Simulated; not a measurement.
# Sb2Rb2Zn2, a composed functional: a self-consistent calculation at fixed positions

Program: an electronic-structure code (development build), plane waves with its own PAW datasets. The cell is a known structure type with other elements put in, then strained and with its atoms displaced. It was generated, and needn't be a real material.

## Input

Lengths are in Å, energies in eV and positions fractional. Keys for the starting density, mixing and convergence are left out.

```yaml
crystal:
  lattice:
    - [4.653961, 0.18944, 0.183075]
    - [0.18944, 4.589359, 0.038661]
    - [0.327414, 0.069142, 8.221345]
  atoms:
    - { symbol: Sb, position: [0.994026, 0.502062, 0.194226] }
    - { symbol: Sb, position: [0.492261, 0.00167, 0.824876] }
    - { symbol: Rb, position: [0.982393, 0.503668, 0.649379] }
    - { symbol: Rb, position: [0.498336, 0.998128, 0.358191] }
    - { symbol: Zn, position: [0.990153, 0.000644, 0.998183] }
    - { symbol: Zn, position: [0.502278, 0.499244, 0.003212] }
kpoints:
  mp_grid: { grid: [3, 3, 1], shift: [0, 0, 0] }
magnetization:
  spin_polarized: false
scf:
  occupations: { method: methfessel_paxton, width: 0.0439 }
hamiltonian:
  pseudopotentials: { kind: paw }
  xc:
    exchange: pbe
    correlation: pbe
    exx: { coeff: 0.385, omega: 0.213 }
basis:
  ecutwfc: 420
```

## Result

The hybrid ran on the mesh above. Its free energy and density were then corrected to a 4×4×3 mesh, by adding the change that a PBE run showed between the two meshes.

- Free energy: -26164.8483 eV per cell, -4360.8081 eV per atom (its zero depends on the PAW datasets)
- Valence electrons: 72
- k-points at the start of the run: 5
- Spin: not polarised

Electrons near each atom are the smooth valence density's integral over a sphere (radii in Å: Sb 1.40, Rb 1.40, Zn 1.40). The spheres may overlap, only waves up to 11 Å⁻¹ are summed, and the values aren't ionic charges.

| Atom | Electrons |
|---|---|
| Sb 1 | 13.22 |
| Sb 2 | 13.28 |
| Rb 3 | 7.50 |
| Rb 4 | 7.50 |
| Zn 5 | 11.11 |
| Zn 6 | 11.11 |

Long-wave Fourier components of the smooth valence density, as the integral over the cell of the density times exp(-iG·r), in electrons:

| h k l | d, Å | Re | Im |
|---|---|---|---|
| 0 0 1 | 8.202 | 24.1 | -0.57 |
| 1 0 0 | 4.631 | -0.05 | 1.28 |
| 0 1 0 | 4.578 | 0.00 | 0.15 |
| 1 0 1 | 4.175 | -0.69 | -11.0 |
| 0 0 2 | 4.101 | 1.20 | 1.79 |
| 0 1 1 | 4.018 | 1.18 | 11.4 |
| 0 1 -1 | 3.977 | 0.80 | -11.8 |
| 1 0 -1 | 3.905 | -1.28 | 11.2 |
| 1 1 0 | 3.396 | -11.5 | -0.72 |
| 1 1 1 | 3.214 | 16.0 | 0.72 |
| 1 0 2 | 3.197 | -0.94 | -21.1 |
| 1 -1 0 | 3.131 | -9.93 | -1.19 |
| 0 1 2 | 3.073 | 2.17 | 21.8 |
| 1 1 -1 | 3.067 | 14.8 | 0.23 |

This state isn't known to be the ground state.
